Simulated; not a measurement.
# Tl3AsS3, PBE: a self-consistent calculation at fixed positions

Program: an electronic-structure code (development build), plane waves with its own PAW datasets. The cell is strained, with displaced atoms. It was generated, and needn't be a real material.

## Input

Lengths are in Å, energies in eV and positions fractional. Keys for the starting density, mixing and convergence are left out.

```yaml
crystal:
  lattice:
    - [5.956943, -0.1296, -0.013742]
    - [-1.753619, 5.873625, 0.062722]
    - [-1.594285, -2.1073, 5.30885]
  atoms:
    - { symbol: Tl, position: [0.003373, 0.988817, 0.547064] }
    - { symbol: Tl, position: [0.663919, 0.031676, 0.017494] }
    - { symbol: Tl, position: [0.002246, 0.62704, 0.018976] }
    - { symbol: As, position: [0.453658, 0.442915, 0.462081] }
    - { symbol: S, position: [0.452944, 0.46923, 0.103726] }
    - { symbol: S, position: [0.992946, 0.391289, 0.387472] }
    - { symbol: S, position: [0.419696, 0.04508, 0.485291] }
kpoints:
  mp_grid: { grid: [4, 4, 4], shift: [0.5, 0.0, 0.0] }
magnetization:
  spin_polarized: false
scf:
  occupations: { method: fermi_dirac }
  lower_state_search: "off"
hamiltonian:
  pseudopotentials: { kind: paw }
  xc: pbe
basis:
  ecutwfc: 420
```

## Result

- Free energy: -41895.5356 eV per cell, -5985.0765 eV per atom (its zero depends on the PAW datasets)
- Energy extrapolated to zero smearing: -41895.5342 eV per cell
- Valence electrons: 72
- k-points at the start of the run: 32
- Spin: not polarised

Electrons near each atom are the smooth valence density's integral over a sphere (radii in Å: Tl 1.40, As 1.40, S 1.32). The spheres may overlap, only waves up to 11 Å⁻¹ are summed, and the values aren't ionic charges.

| Atom | Electrons |
|---|---|
| Tl 1 | 11.27 |
| Tl 2 | 11.27 |
| Tl 3 | 11.18 |
| As 4 | 13.95 |
| S 5 | 5.31 |
| S 6 | 5.29 |
| S 7 | 5.27 |

Long-wave Fourier components of the smooth valence density, as its integral over the cell times exp(-iG·r), in electrons:

| h k l | d, Å | Re | Im |
|---|---|---|---|
| 0 1 0 | 5.432 | -2.51 | -3.52 |
| 0 0 1 | 5.326 | -6.38 | -8.60 |
| 1 0 0 | 5.267 | -0.92 | 1.43 |
| 1 -1 0 | 4.883 | 6.36 | -1.43 |
| 0 1 -1 | 4.772 | 2.71 | 1.48 |
| 1 0 -1 | 4.721 | 4.76 | 7.62 |
| 1 -1 -1 | 3.628 | -24.0 | 1.79 |
| 1 -1 1 | 3.572 | -21.1 | 3.84 |
| 1 1 -1 | 3.502 | -19.2 | 8.70 |
| 0 1 1 | 3.255 | -1.25 | 16.1 |
| 1 0 1 | 3.199 | 3.54 | 13.8 |
| 1 1 0 | 3.195 | 5.44 | 17.6 |
| 1 -2 0 | 2.941 | -10.9 | 9.26 |
| 0 2 -1 | 2.882 | -10.3 | -13.5 |

This state isn't known to be the ground state.
